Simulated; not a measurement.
# Sb4Au4Na8Cs4Cd2Cl8, a composed functional: a self-consistent calculation at fixed positions

Program: an electronic-structure code (development build), plane waves with its own PAW datasets. The cell is a stack of two films. It was generated, and needn't be a real material.

## Input

Lengths are in Å, energies in eV and positions fractional. Keys for the starting density, mixing and convergence are left out.

```yaml
crystal:
  lattice:
    - [5.562786, 0.261517, 0.071163]
    - [0.856157, 5.572062, 0.052741]
    - [0.36393, 0.233183, 28.630309]
  atoms:
    - { symbol: Sb, position: [0.822865, 0.952647, 0.024231] }
    - { symbol: Sb, position: [0.868131, 0.923339, 0.256398] }
    - { symbol: Sb, position: [0.42514, 0.344233, 0.137545] }
    - { symbol: Sb, position: [0.433236, 0.335319, 0.36788] }
    - { symbol: Au, position: [0.14203, 0.610271, 0.089316] }
    - { symbol: Au, position: [0.155953, 0.650329, 0.304521] }
    - { symbol: Au, position: [0.117552, 0.67187, 0.199335] }
    - { symbol: Au, position: [0.121907, 0.650497, 0.429635] }
    - { symbol: Na, position: [0.258013, 0.098078, 0.02791] }
    - { symbol: Na, position: [0.269595, 0.137305, 0.253705] }
    - { symbol: Na, position: [0.962413, 0.160824, 0.144385] }
    - { symbol: Na, position: [0.969112, 0.178871, 0.374191] }
    - { symbol: Na, position: [0.612041, 0.79409, 0.137457] }
    - { symbol: Na, position: [0.631281, 0.842824, 0.365577] }
    - { symbol: Na, position: [0.690099, 0.498111, 0.03457] }
    - { symbol: Na, position: [0.6784, 0.495919, 0.258807] }
    - { symbol: Cs, position: [0.086694, 0.33169, 0.668898] }
    - { symbol: Cs, position: [0.552405, 0.82332, 0.935062] }
    - { symbol: Cs, position: [0.027969, 0.333104, 0.530021] }
    - { symbol: Cs, position: [0.551732, 0.856367, 0.78236] }
    - { symbol: Cd, position: [0.586296, 0.848585, 0.603192] }
    - { symbol: Cd, position: [0.053855, 0.363913, 0.852615] }
    - { symbol: Cl, position: [0.612135, 0.878112, 0.530197] }
    - { symbol: Cl, position: [0.088132, 0.32121, 0.777768] }
    - { symbol: Cl, position: [0.561215, 0.871473, 0.685221] }
    - { symbol: Cl, position: [0.077874, 0.31369, 0.936895] }
    - { symbol: Cl, position: [0.066815, 0.807465, 0.602312] }
    - { symbol: Cl, position: [0.546797, 0.34061, 0.861032] }
    - { symbol: Cl, position: [0.554046, 0.381673, 0.598368] }
    - { symbol: Cl, position: [0.073341, 0.856745, 0.856257] }
kpoints:
  mp_grid: { grid: [4, 3, 1], shift: [0.5, 0.0, 0.0] }
magnetization:
  spin_polarized: false
scf:
  occupations: { method: fermi_dirac }
  lower_state_search: "off"
hamiltonian:
  pseudopotentials: { kind: paw }
  xc: { exchange: b88, correlation: pbe }
total_charge: 1
basis:
  ecutwfc: 420
```

## Result

- Free energy: -138705.4802 eV per cell, -4623.5160 eV per atom (its zero depends on the PAW datasets)
- Energy extrapolated to zero smearing: -138705.3562 eV per cell
- Valence electrons: 339
- k-points at the start of the run: 6
- Spin: not polarised

Electrons near each atom are the smooth valence density's integral over a sphere (radii in Å: Sb 1.40, Au 1.40, Na 1.40, Cs 1.40, Cd 1.40, Cl 1.28). The spheres may overlap, only waves up to 11 Å⁻¹ are summed, and the values aren't ionic charges.

| Atom | Electrons |
|---|---|
| Sb 1 | 13.14 |
| Sb 2 | 13.50 |
| Sb 3 | 13.33 |
| Sb 4 | 13.13 |
| Au 5 | 17.91 |
| Au 6 | 17.94 |
| Au 7 | 17.94 |
| Au 8 | 17.68 |
| Na 9 | 8.33 |
| Na 10 | 8.31 |
| Na 11 | 8.29 |
| Na 12 | 8.28 |
| Na 13 | 8.29 |
| Na 14 | 8.27 |
| Na 15 | 8.31 |
| Na 16 | 8.30 |
| Cs 17 | 6.71 |
| Cs 18 | 6.71 |
| Cs 19 | 6.69 |
| Cs 20 | 6.73 |
| Cd 21 | 19.00 |
| Cd 22 | 18.84 |
| Cl 23 | 6.42 |
| Cl 24 | 6.39 |
| Cl 25 | 6.31 |
| Cl 26 | 6.23 |
| Cl 27 | 6.23 |
| Cl 28 | 6.21 |
| Cl 29 | 6.23 |
| Cl 30 | 6.21 |

Long-wave Fourier components of the smooth valence density, as its integral over the cell times exp(-iG·r), in electrons:

| h k l | d, Å | Re | Im |
|---|---|---|---|
| 0 0 1 | 28.621 | 16.7 | -55.8 |
| 0 0 2 | 14.310 | -16.9 | -10.6 |
| 0 0 3 | 9.540 | 2.85 | 14.6 |
| 0 0 4 | 7.155 | -48.6 | -39.3 |
| 0 0 5 | 5.724 | 26.7 | -25.9 |
| 0 1 0 | 5.525 | -18.8 | 28.6 |
| 1 0 0 | 5.457 | 31.7 | -24.0 |
| 0 1 1 | 5.440 | 18.1 | -4.41 |
| 0 1 -1 | 5.410 | -28.9 | -35.9 |
| 1 0 1 | 5.383 | -0.86 | -21.5 |
| 1 0 -1 | 5.339 | 38.4 | 14.2 |
| 0 1 2 | 5.180 | 33.6 | -15.7 |
| 1 0 2 | 5.138 | 5.61 | 40.7 |
| 0 1 -2 | 5.130 | -18.6 | 15.2 |

This state isn't known to be the ground state.
